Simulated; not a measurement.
# GeCu2S4Ba, a composed functional: a self-consistent calculation at fixed positions

Program: an electronic-structure code (development build), plane waves with its own PAW datasets. The cell is a known structure type with other elements put in, then strained and with its atoms displaced. It was generated, and needn't be a real material.

## Input

Lengths are in Å, energies in eV and positions fractional. Keys for the starting density, mixing and convergence are left out.

```yaml
crystal:
  lattice:
    - [-3.181137, 3.300123, 3.864631]
    - [3.207038, -3.215231, 3.814389]
    - [3.21598, 3.250075, -3.792329]
  atoms:
    - { symbol: Ge, position: [0.531374, 0.479824, 0.002855] }
    - { symbol: Cu, position: [0.766804, 0.293576, 0.494783] }
    - { symbol: Cu, position: [0.2145, 0.765272, 0.496209] }
    - { symbol: S, position: [0.561422, 0.52128, 0.409925] }
    - { symbol: S, position: [0.458667, 0.818034, 0.998277] }
    - { symbol: S, position: [0.152677, 0.114846, 0.630336] }
    - { symbol: S, position: [0.866279, 0.509937, 0.001699] }
    - { symbol: Ba, position: [0.974862, 0.019556, 0.946071] }
kpoints:
  mp_grid: { grid: [4, 4, 4], shift: [0.0, 0.0, 0.5] }
magnetization:
  spin_polarized: false
scf:
  occupations: { method: fermi_dirac, width: 0.0286 }
  lower_state_search: "off"
hamiltonian:
  pseudopotentials: { kind: paw }
  xc: { exchange: r2scan, correlation: pbe }
basis:
  ecutwfc: 500
```

## Result

- Free energy: -27156.4704 eV per cell, -3394.5588 eV per atom (its zero depends on the PAW datasets)
- Energy extrapolated to zero smearing: -27156.4704 eV per cell
- Valence electrons: 86
- k-points at the start of the run: 32
- Spin: not polarised

Electrons near each atom are the smooth valence density's integral over a sphere (radii in Å: Ge 1.40, Cu 1.40, S 1.32, Ba 1.40). The spheres may overlap, only waves up to 11 Å⁻¹ are summed, and the values aren't ionic charges.

| Atom | Electrons |
|---|---|
| Ge 1 | 13.72 |
| Cu 2 | 18.58 |
| Cu 3 | 18.63 |
| S 4 | 5.65 |
| S 5 | 5.50 |
| S 6 | 5.70 |
| S 7 | 5.76 |
| Ba 8 | 7.46 |

Long-wave Fourier components of the smooth valence density, as its integral over the cell times exp(-iG·r), in electrons:

| h k l | d, Å | Re | Im |
|---|---|---|---|
| 1 0 0 | 5.037 | -2.61 | 3.85 |
| 0 1 0 | 4.942 | -12.0 | 0.34 |
| 0 1 -1 | 4.929 | -6.39 | -4.20 |
| 1 0 -1 | 4.910 | -14.3 | -0.03 |
| 0 0 1 | 4.610 | -14.2 | 1.68 |
| 1 -1 0 | 4.561 | -12.8 | -12.2 |
| 1 1 -1 | 3.839 | -22.4 | 2.49 |
| 1 -1 1 | 3.274 | 33.4 | 8.88 |
| 1 -1 -1 | 3.211 | 34.4 | 3.81 |
| 1 1 0 | 2.980 | 40.5 | -12.6 |
| 2 0 -1 | 2.953 | 39.5 | 7.65 |
| 0 2 -1 | 2.922 | 35.0 | -5.21 |
| 1 1 -2 | 2.921 | 39.4 | -14.4 |
| 1 0 1 | 2.758 | -8.69 | 6.82 |

This state isn't known to be the ground state.
